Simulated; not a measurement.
# Y, r2SCAN: a self-consistent calculation at fixed positions

Program: an electronic-structure code (development build), plane waves with its own PAW datasets. The system is an isolated atom, molecule or cluster in a periodic box.

## Input

Lengths are in Å, energies in eV and positions fractional. Keys for the starting density, mixing and convergence are left out.

```yaml
crystal:
  lattice:
    - [8.9546, 0.0, 0.0]
    - [0.0, 9.005518, 0.0]
    - [0.0, 0.0, 8.71584]
  atoms:
    - { symbol: "Y", position: [0.5, 0.5, 0.5], spin: 1.0 }
kpoints:
  mp_grid: { grid: [1, 1, 1], shift: [0.0, 0.0, 0.0] }
magnetization:
  spin_polarized: true
scf:
  occupations: { method: fermi_dirac }
hamiltonian:
  pseudopotentials: { kind: paw }
  xc: r2scan
basis:
  ecutwfc: 500
```

## Result

- Free energy: -3855.7444 eV per cell, -3855.7444 eV per atom (its zero depends on the PAW datasets)
- Energy extrapolated to zero smearing: -3855.7426 eV per cell
- Valence electrons: 11
- k-points at the start of the run: 1
- Spin: collinear
- Total spin moment of the cell: about 1.0 μB

Electrons near each atom are the smooth valence density's integral over a sphere (radii in Å: Y 1.40). The spheres may overlap, only waves up to 11 Å⁻¹ are summed, and the values aren't ionic charges. The spin moments are the program's own, from other spheres that don't overlap.

| Atom | Electrons | Spin moment, μB |
|---|---|---|
| Y 1 | 8.74 | 0.99 |

Long-wave Fourier components of the smooth valence density, as its integral over the cell times exp(-iG·r), in electrons:

| h k l | d, Å | Re | Im |
|---|---|---|---|
| 0 1 0 | 9.005 | -9.74 | 0.00 |
| 1 0 0 | 8.955 | -9.74 | 0.00 |
| 0 0 1 | 8.716 | -9.66 | 0.00 |
| 1 1 0 | 6.350 | 8.77 | 0.00 |
| 1 -1 0 | 6.350 | 8.77 | 0.00 |
| 0 1 1 | 6.263 | 8.68 | 0.00 |
| 0 1 -1 | 6.263 | 8.68 | 0.00 |
| 1 0 1 | 6.246 | 8.71 | 0.00 |
| 1 0 -1 | 6.246 | 8.71 | 0.00 |
| 1 1 1 | 5.132 | -7.91 | 0.00 |
| 1 1 -1 | 5.132 | -7.91 | 0.00 |
| 1 -1 1 | 5.132 | -7.91 | 0.00 |
| 1 -1 -1 | 5.132 | -7.91 | 0.00 |
| 0 2 0 | 4.503 | 7.42 | 0.00 |

This state isn't known to be the ground state.
